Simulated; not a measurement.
# C2Cl2O4Pb2, r2SCAN: a self-consistent calculation at fixed positions

Program: an electronic-structure code (development build), plane waves with its own PAW datasets. The cell matches entry 1532688 of the Crystallography Open Database, at 1.002 times its volume per atom.

## Input

Lengths are in Å, energies in eV and positions fractional. Keys for the starting density, mixing and convergence are left out.

```yaml
crystal:
  lattice:
    - [2.972856, 2.937979, 0.0]
    - [2.972856, -2.937979, 0.0]
    - [0.859777, 0.0, -9.389232]
  atoms:
    - { symbol: C, position: [0.633, 0.367, 0.5] }
    - { symbol: C, position: [0.367, 0.633, 0.5] }
    - { symbol: Cl, position: [0.273, 0.273, 0.8811] }
    - { symbol: Cl, position: [0.727, 0.727, 0.1189] }
    - { symbol: O, position: [0.788, 0.328, 0.6109] }
    - { symbol: O, position: [0.672, 0.212, 0.3891] }
    - { symbol: O, position: [0.212, 0.672, 0.3891] }
    - { symbol: O, position: [0.328, 0.788, 0.6109] }
    - { symbol: Pb, position: [0.7732, 0.7732, 0.777] }
    - { symbol: Pb, position: [0.2268, 0.2268, 0.223] }
kpoints:
  mp_grid: { grid: [4, 4, 2], shift: [0.5, 0.5, 0.0] }
magnetization:
  spin_polarized: false
scf:
  occupations: { method: fermi_dirac }
  lower_state_search: "off"
hamiltonian:
  pseudopotentials: { kind: paw }
  xc: r2scan
basis:
  ecutwfc: 500
```

## Result

- Free energy: -28789.3108 eV per cell, -2878.9311 eV per atom (its zero depends on the PAW datasets)
- Energy extrapolated to zero smearing: -28789.3108 eV per cell
- Valence electrons: 74
- k-points at the start of the run: 12
- Spin: not polarised

Electrons near each atom are the smooth valence density's integral over a sphere (radii in Å: C 1.06, Cl 1.28, O 0.95, Pb 1.40). The spheres may overlap, only waves up to 11 Å⁻¹ are summed, and the values aren't ionic charges.

| Atom | Electrons |
|---|---|
| C 1 | 5.51 |
| C 2 | 5.51 |
| Cl 3 | 6.21 |
| Cl 4 | 6.21 |
| O 5 | 5.96 |
| O 6 | 5.96 |
| O 7 | 5.96 |
| O 8 | 5.96 |
| Pb 9 | 11.72 |
| Pb 10 | 11.72 |

Long-wave Fourier components of the smooth valence density, as its integral over the cell times exp(-iG·r), in electrons:

| h k l | d, Å | Re | Im |
|---|---|---|---|
| 0 0 1 | 9.389 | -11.3 | 0.00 |
| 0 0 2 | 4.695 | -8.91 | 0.00 |
| 0 1 0 | 4.171 | -4.75 | 0.00 |
| 1 0 0 | 4.171 | -4.75 | 0.00 |
| 0 1 1 | 3.906 | -7.36 | 0.00 |
| 1 0 1 | 3.906 | -7.36 | 0.00 |
| 0 1 -1 | 3.724 | 16.5 | 0.00 |
| 1 0 -1 | 3.724 | 16.5 | 0.00 |
| 0 1 2 | 3.223 | -2.46 | 0.00 |
| 1 0 2 | 3.223 | -2.46 | 0.00 |
| 0 0 3 | 3.130 | -7.32 | 0.00 |
| 0 1 -2 | 3.023 | -8.14 | 0.00 |
| 1 0 -2 | 3.023 | -8.14 | 0.00 |
| 1 1 0 | 2.961 | -3.28 | 0.00 |

This state isn't known to be the ground state.
